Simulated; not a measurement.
# SrAu4Sb, a composed functional: a self-consistent calculation at fixed positions

Program: an electronic-structure code (development build), plane waves with its own PAW datasets. The cell is a crystal's, with a point defect. It was generated, and needn't be a real material.

## Input

Lengths are in Å, energies in eV and positions fractional. Keys for the starting density, mixing and convergence are left out.

```yaml
crystal:
  lattice:
    - [4.781821, 0.030504, 0.050499]
    - [-2.364493, 4.009403, 0.001926]
    - [0.071265, -2.627873, 7.959193]
  atoms:
    - { symbol: Sr, position: [0.995272, 0.999432, 0.001682] }
    - { symbol: Au, position: [0.124165, 0.260225, 0.412086] }
    - { symbol: Au, position: [0.828563, 0.698789, 0.567546] }
    - { symbol: Au, position: [0.448984, 0.880106, 0.302413] }
    - { symbol: Au, position: [0.576099, 0.11137, 0.697562] }
    - { symbol: Sb, position: [0.765536, 0.484865, 0.242818] }
kpoints:
  mp_grid: { grid: [3, 3, 1], shift: [0, 0, 0] }
magnetization:
  spin_polarized: false
scf:
  occupations: { method: fermi_dirac }
hamiltonian:
  pseudopotentials: { kind: paw }
  xc: { exchange: pbesol, correlation: pbesol, exx: { coeff: 0.305 } }
basis:
  ecutwfc: 420
```

## Result

The hybrid ran on the mesh above. Its free energy and density were then corrected to a 5×5×3 mesh, by adding the change that a PBEsol run showed between the two meshes.

- Free energy: -62173.8818 eV per cell, -10362.3136 eV per atom (its zero depends on the PAW datasets)
- Valence electrons: 101
- k-points at the start of the run: 5
- Spin: not polarised

Electrons near each atom are the smooth valence density's integral over a sphere (radii in Å: Sr 1.40, Au 1.40, Sb 1.40). The spheres may overlap, only waves up to 11 Å⁻¹ are summed, and the values aren't ionic charges.

| Atom | Electrons |
|---|---|
| Sr 1 | 7.96 |
| Au 2 | 17.82 |
| Au 3 | 17.85 |
| Au 4 | 17.94 |
| Au 5 | 17.73 |
| Sb 6 | 13.26 |

Long-wave Fourier components of the smooth valence density, as its integral over the cell times exp(-iG·r), in electrons:

| h k l | d, Å | Re | Im |
|---|---|---|---|
| 0 0 1 | 7.975 | -33.4 | -15.6 |
| 1 0 0 | 4.091 | -2.26 | 15.8 |
| 1 -1 0 | 4.021 | -3.80 | -7.24 |
| 0 0 2 | 3.988 | -11.7 | 0.71 |
| 0 1 -1 | 3.960 | -0.37 | -10.2 |
| 1 -1 1 | 3.882 | 5.61 | -0.80 |
| 1 0 -1 | 3.876 | 9.83 | 0.03 |
| 0 1 0 | 3.830 | 10.9 | -1.20 |
| 1 0 1 | 3.442 | -9.88 | -5.22 |
| 1 -1 -1 | 3.357 | -9.57 | -1.06 |
| 0 1 -2 | 3.318 | -13.5 | 0.02 |
| 1 -1 2 | 3.126 | 13.3 | 6.84 |
| 0 1 1 | 3.100 | 5.92 | 7.81 |
| 1 0 -2 | 3.089 | 6.93 | -9.71 |

This state isn't known to be the ground state.
